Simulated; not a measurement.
# Cs2SbAgCl6, r2SCAN: a self-consistent calculation at fixed positions

Program: an electronic-structure code (development build), plane waves with its own PAW datasets. The cell is strained, with displaced atoms. It was generated, and needn't be a real material.

## Input

Lengths are in Å, energies in eV and positions fractional. Keys for the starting density, mixing and convergence are left out.

```yaml
crystal:
  lattice:
    - [-0.057095, 5.278637, 5.245936]
    - [5.133932, 0.017925, 5.170917]
    - [5.202212, 5.271897, -0.050355]
  atoms:
    - { symbol: Cs, position: [0.246246, 0.285364, 0.221435] }
    - { symbol: Cs, position: [0.745344, 0.745497, 0.758233] }
    - { symbol: Sb, position: [0.990085, 0.981586, 0.023032] }
    - { symbol: Ag, position: [0.505542, 0.507226, 0.514815] }
    - { symbol: Cl, position: [0.740186, 0.274861, 0.253779] }
    - { symbol: Cl, position: [0.211952, 0.770574, 0.272352] }
    - { symbol: Cl, position: [0.241204, 0.768736, 0.762924] }
    - { symbol: Cl, position: [0.751616, 0.239612, 0.762277] }
    - { symbol: Cl, position: [0.216412, 0.262084, 0.77344] }
    - { symbol: Cl, position: [0.782987, 0.74151, 0.229333] }
kpoints:
  mp_grid: { grid: [3, 3, 3], shift: [0.0, 0.5, 0.5] }
magnetization:
  spin_polarized: false
scf:
  occupations: { method: fermi_dirac }
  lower_state_search: "off"
hamiltonian:
  pseudopotentials: { kind: paw }
  xc: r2scan
basis:
  ecutwfc: 500
```

## Result

- Free energy: -31990.5123 eV per cell, -3199.0512 eV per atom (its zero depends on the PAW datasets)
- Energy extrapolated to zero smearing: -31990.5123 eV per cell
- Valence electrons: 94
- k-points at the start of the run: 14
- Spin: not polarised

Electrons near each atom are the smooth valence density's integral over a sphere (radii in Å: Cs 1.40, Sb 1.40, Ag 1.40, Cl 1.28). The spheres may overlap, only waves up to 11 Å⁻¹ are summed, and the values aren't ionic charges.

| Atom | Electrons |
|---|---|
| Cs 1 | 6.68 |
| Cs 2 | 6.68 |
| Sb 3 | 13.02 |
| Ag 4 | 17.93 |
| Cl 5 | 6.25 |
| Cl 6 | 6.26 |
| Cl 7 | 6.28 |
| Cl 8 | 6.26 |
| Cl 9 | 6.24 |
| Cl 10 | 6.33 |

Long-wave Fourier components of the smooth valence density, as its integral over the cell times exp(-iG·r), in electrons:

| h k l | d, Å | Re | Im |
|---|---|---|---|
| 1 0 0 | 6.095 | -0.42 | 1.54 |
| 0 0 1 | 6.085 | -1.23 | -0.06 |
| 1 1 1 | 6.006 | -3.76 | 3.16 |
| 0 1 0 | 5.979 | -5.87 | 2.15 |
| 1 0 1 | 5.266 | 27.7 | -4.22 |
| 1 1 0 | 5.232 | 27.6 | 1.79 |
| 0 1 1 | 5.196 | 27.2 | -1.88 |
| 1 0 -1 | 3.732 | 24.0 | 3.49 |
| 2 1 1 | 3.721 | 23.9 | -3.15 |
| 0 1 -1 | 3.703 | 23.2 | 0.53 |
| 1 1 2 | 3.703 | 23.4 | -1.82 |
| 1 -1 0 | 3.694 | 23.9 | -2.25 |
| 1 2 1 | 3.643 | 23.3 | -0.36 |
| 2 1 0 | 3.180 | -4.76 | 3.95 |

This state isn't known to be the ground state.
